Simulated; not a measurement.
# NaBr6SCs2, Hartree-Fock: a self-consistent calculation at fixed positions

Program: an electronic-structure code (development build), plane waves with its own PAW datasets. The cell is a known structure type with other elements put in, then strained and with its atoms displaced. It was generated, and needn't be a real material.

## Input

Lengths are in Å, energies in eV and positions fractional. Keys for the starting density, mixing and convergence are left out.

```yaml
crystal:
  lattice:
    - [-0.072608, 5.627783, 5.777433]
    - [5.406344, -0.092103, 5.796927]
    - [5.488384, 5.729318, -0.174143]
  atoms:
    - { symbol: Na, position: [0.485603, 0.504243, 0.490509] }
    - { symbol: Br, position: [0.789541, 0.246237, 0.282153] }
    - { symbol: Br, position: [0.241477, 0.778879, 0.201632] }
    - { symbol: Br, position: [0.237521, 0.747613, 0.80908] }
    - { symbol: Br, position: [0.767155, 0.228152, 0.790279] }
    - { symbol: Br, position: [0.243727, 0.235202, 0.783865] }
    - { symbol: Br, position: [0.785598, 0.793864, 0.210455] }
    - { symbol: S, position: [0.984878, 0.997312, 0.992513] }
    - { symbol: Cs, position: [0.266488, 0.290053, 0.249183] }
    - { symbol: Cs, position: [0.748732, 0.763582, 0.742874] }
kpoints:
  mp_grid: { grid: [2, 2, 2], shift: [0, 0, 0] }
magnetization:
  spin_polarized: false
scf:
  occupations: { method: fermi_dirac, width: 0.0178 }
hamiltonian:
  pseudopotentials: { kind: paw }
  xc: hf
basis:
  ecutwfc: 420
```

## Result

The hybrid ran on the mesh above. Its free energy and density were then corrected to a 3×3×3 mesh, by adding the change that a PBE run showed between the two meshes.

- Free energy: -30046.2073 eV per cell, -3004.6207 eV per atom (its zero depends on the PAW datasets)
- Valence electrons: 75
- k-points at the start of the run: 8
- Spin: not polarised

Electrons near each atom are the smooth valence density's integral over a sphere (radii in Å: Na 1.40, Br 1.40, S 1.32, Cs 1.40). The spheres may overlap, only waves up to 11 Å⁻¹ are summed, and the values aren't ionic charges.

| Atom | Electrons |
|---|---|
| Na 1 | 8.21 |
| Br 2 | 6.16 |
| Br 3 | 6.14 |
| Br 4 | 6.09 |
| Br 5 | 6.05 |
| Br 6 | 6.12 |
| Br 7 | 6.04 |
| S 8 | 4.88 |
| Cs 9 | 6.65 |
| Cs 10 | 6.65 |

Long-wave Fourier components of the smooth valence density, as its integral over the cell times exp(-iG·r), in electrons:

| h k l | d, Å | Re | Im |
|---|---|---|---|
| 0 0 1 | 6.701 | 3.35 | -0.53 |
| 0 1 0 | 6.572 | -0.40 | -0.15 |
| 1 0 0 | 6.551 | 0.33 | -0.80 |
| 1 1 1 | 6.440 | 1.06 | -1.27 |
| 1 1 0 | 5.870 | 11.9 | 4.38 |
| 1 0 1 | 5.722 | 10.6 | -2.83 |
| 0 1 1 | 5.482 | 11.1 | 4.47 |
| 0 1 -1 | 4.168 | 12.6 | 1.38 |
| 1 0 -1 | 4.062 | 12.1 | -1.54 |
| 2 1 1 | 4.031 | 10.4 | -0.73 |
| 1 1 2 | 3.961 | 13.0 | 4.46 |
| 1 -1 0 | 3.957 | 11.3 | 3.13 |
| 1 2 1 | 3.953 | 11.2 | 2.77 |
| 1 1 -1 | 3.570 | -4.50 | 1.67 |

This state isn't known to be the ground state.
